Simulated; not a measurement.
# GeCd, PBE: a self-consistent calculation at fixed positions

Program: an electronic-structure code (development build), plane waves with its own PAW datasets. The cell is a known structure type with other elements put in, then strained and with its atoms displaced. It was generated, and needn't be a real material.

## Input

Lengths are in Å, energies in eV and positions fractional. Keys for the starting density, mixing and convergence are left out.

```yaml
crystal:
  lattice:
    - [3.204083, 0.003879, 0.001705]
    - [0.003879, 3.22414, 0.008798]
    - [0.001705, 0.008798, 3.216443]
  atoms:
    - { symbol: Ge, position: [0.358052, 0.4349, 0.528057] }
    - { symbol: Cd, position: [0.990145, 0.031117, 0.012057] }
kpoints:
  mp_grid: { grid: [6, 6, 6], shift: [0.0, 0.5, 0.5] }
magnetization:
  spin_polarized: false
scf:
  occupations: { method: fermi_dirac }
  lower_state_search: "off"
hamiltonian:
  pseudopotentials: { kind: paw }
  xc: pbe
basis:
  ecutwfc: 420
```

## Result

- Free energy: -12547.4874 eV per cell, -6273.7437 eV per atom (its zero depends on the PAW datasets)
- Energy extrapolated to zero smearing: -12547.4773 eV per cell
- Valence electrons: 34
- k-points at the start of the run: 108
- Spin: not polarised

Electrons near each atom are the smooth valence density's integral over a sphere (radii in Å: Ge 1.40, Cd 1.40). The spheres may overlap, only waves up to 11 Å⁻¹ are summed, and the values aren't ionic charges.

| Atom | Electrons |
|---|---|
| Ge 1 | 13.17 |
| Cd 2 | 19.13 |

Long-wave Fourier components of the smooth valence density, as its integral over the cell times exp(-iG·r), in electrons:

| h k l | d, Å | Re | Im |
|---|---|---|---|
| 0 1 0 | 3.224 | 4.57 | -6.74 |
| 0 0 1 | 3.216 | 4.12 | 0.70 |
| 1 0 0 | 3.204 | 7.69 | -6.95 |
| 0 1 1 | 2.283 | 18.1 | -1.02 |
| 1 1 0 | 2.275 | 12.7 | 6.28 |
| 1 0 1 | 2.271 | 16.7 | 5.10 |
| 0 1 -1 | 2.271 | 17.2 | 3.14 |
| 1 -1 0 | 2.270 | 17.4 | 6.43 |
| 1 0 -1 | 2.269 | 14.4 | 8.46 |
| 1 1 1 | 1.862 | 5.22 | -7.92 |
| 1 -1 -1 | 1.857 | 2.46 | -1.47 |
| 1 1 -1 | 1.854 | 7.66 | -7.27 |
| 1 -1 1 | 1.852 | 1.65 | -0.56 |
| 0 2 0 | 1.612 | 10.3 | 1.85 |

This state isn't known to be the ground state.
